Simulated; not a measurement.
# Y4Cd4, r2SCAN: a self-consistent calculation at fixed positions

Program: an electronic-structure code (development build), plane waves with its own PAW datasets. The cell is strained, with displaced atoms. It was generated, and needn't be a real material.

## Input

Lengths are in Å, energies in eV and positions fractional. Keys for the starting density, mixing and convergence are left out.

```yaml
crystal:
  lattice:
    - [7.125908, 3.549062, -0.004534]
    - [-0.070712, 7.239549, -0.039293]
    - [0.007556, -0.019647, 3.602723]
  atoms:
    - { symbol: "Y", position: [0.252276, 0.128356, 0.485909] }
    - { symbol: "Y", position: [0.254711, 0.620039, 0.506893] }
    - { symbol: "Y", position: [0.752411, 0.373962, 0.515003] }
    - { symbol: "Y", position: [0.75995, 0.870383, 0.503107] }
    - { symbol: Cd, position: [0.993531, 0.986395, 0.005723] }
    - { symbol: Cd, position: [0.991262, 0.515708, 0.00883] }
    - { symbol: Cd, position: [0.498615, 0.245628, 0.003168] }
    - { symbol: Cd, position: [0.509334, 0.747985, 0.972454] }
kpoints:
  mp_grid: { grid: [3, 3, 5], shift: [0.5, 0.5, 0.5] }
magnetization:
  spin_polarized: false
scf:
  occupations: { method: fermi_dirac, width: 0.0202 }
  lower_state_search: "off"
hamiltonian:
  pseudopotentials: { kind: paw }
  xc: r2scan
basis:
  ecutwfc: 500
```

## Result

- Free energy: -48514.1656 eV per cell, -6064.2707 eV per atom (its zero depends on the PAW datasets)
- Energy extrapolated to zero smearing: -48514.1610 eV per cell
- Valence electrons: 124
- k-points at the start of the run: 23
- Spin: not polarised

Electrons near each atom are the smooth valence density's integral over a sphere (radii in Å: Y 1.40, Cd 1.40). The spheres may overlap, only waves up to 11 Å⁻¹ are summed, and the values aren't ionic charges.

| Atom | Electrons |
|---|---|
| Y 1 | 8.84 |
| Y 2 | 8.86 |
| Y 3 | 8.86 |
| Y 4 | 8.91 |
| Cd 5 | 18.97 |
| Cd 6 | 18.98 |
| Cd 7 | 18.97 |
| Cd 8 | 18.95 |

Long-wave Fourier components of the smooth valence density, as the integral over the cell of the density times exp(-iG·r), in electrons:

| h k l | d, Å | Re | Im |
|---|---|---|---|
| 1 0 0 | 7.160 | 0.30 | 2.69 |
| 0 1 0 | 6.511 | -0.18 | 3.17 |
| 1 1 0 | 6.410 | -1.69 | 3.49 |
| 1 -1 0 | 4.021 | 1.68 | -3.22 |
| 2 1 0 | 3.950 | 1.91 | 2.84 |
| 1 2 0 | 3.619 | 34.7 | 1.69 |
| 0 0 1 | 3.603 | 34.9 | 1.36 |
| 2 0 0 | 3.580 | 34.9 | 2.91 |
| 0 2 0 | 3.256 | -0.74 | -1.48 |
| 1 0 1 | 3.223 | -1.00 | -1.40 |
| 1 0 -1 | 3.213 | 0.95 | 5.46 |
| 2 2 0 | 3.205 | -0.50 | 2.54 |
| 0 1 -1 | 3.168 | 3.33 | 3.01 |
| 1 1 -1 | 3.151 | -3.74 | 1.30 |

This state isn't known to be the ground state.
